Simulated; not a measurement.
# Ti2Au2Be, r2SCAN with spin-orbit coupling: a self-consistent calculation at fixed positions

Program: an electronic-structure code (development build), plane waves with its own PAW datasets. The cell is a crystal's, with a point defect. It was generated, and needn't be a real material.

## Input

Lengths are in Å, energies in eV and positions fractional. Keys for the starting density, mixing and convergence are left out.

```yaml
crystal:
  lattice:
    - [-5.184073, 2.593597, 2.662256]
    - [2.602243, 0.020811, 2.661857]
    - [2.606993, 2.607448, 0.016061]
  atoms:
    - { symbol: Ti, position: [0.988757, 0.988075, 0.007564] }
    - { symbol: Ti, position: [0.491336, 0.47725, 0.477704] }
    - { symbol: Au, position: [0.261627, 0.751709, 0.773469] }
    - { symbol: Au, position: [0.754968, 0.247878, 0.253389] }
    - { symbol: Be, position: [0.151447, 0.424557, 0.360405] }
kpoints:
  mp_grid: { grid: [3, 6, 6], shift: [0.0, 0.5, 0.5] }
magnetization:
  noncollinear: true
  spin_orbit: true
scf:
  occupations: { method: gaussian, width: 0.0265 }
hamiltonian:
  pseudopotentials: { kind: paw_fr }
  xc: r2scan
basis:
  ecutwfc: 500
```

## Result

- Free energy: -31376.4067 eV per cell, -6275.2813 eV per atom (its zero depends on the PAW datasets)
- Energy extrapolated to zero smearing: -31376.4060 eV per cell
- Valence electrons: 64
- k-points at the start of the run: 54
- Spin: spinor wavefunctions, with every site's spin moment under 0.01 μB

Electrons near each atom are the smooth valence density's integral over a sphere (radii in Å: Ti 1.40, Au 1.40, Be 1.31). The spheres may overlap, only waves up to 11 Å⁻¹ are summed, and the values aren't ionic charges.

| Atom | Electrons |
|---|---|
| Ti 1 | 11.21 |
| Ti 2 | 11.23 |
| Au 3 | 18.49 |
| Au 4 | 18.25 |
| Be 5 | 3.30 |

Long-wave Fourier components of the smooth valence density, as its integral over the cell times exp(-iG·r), in electrons:

| h k l | d, Å | Re | Im |
|---|---|---|---|
| 1 0 0 | 6.045 | 0.17 | -1.09 |
| 0 1 0 | 3.185 | -0.34 | -0.89 |
| 1 -1 -1 | 3.151 | -1.63 | 1.39 |
| 0 0 1 | 3.138 | 1.14 | -2.17 |
| 0 1 1 | 3.042 | -8.95 | 4.91 |
| 2 0 0 | 3.022 | -9.10 | 3.66 |
| 1 0 -1 | 3.017 | -8.74 | 0.11 |
| 1 -1 0 | 3.010 | -8.98 | 1.24 |
| 1 1 0 | 2.658 | 33.1 | 1.44 |
| 1 0 1 | 2.599 | 32.1 | -1.33 |
| 2 -1 -1 | 2.598 | 32.4 | -0.73 |
| 1 1 1 | 2.424 | 2.40 | -1.59 |
| 2 0 -1 | 2.405 | -0.19 | 1.34 |
| 2 -1 0 | 2.377 | 0.71 | 0.66 |

This state isn't known to be the ground state.
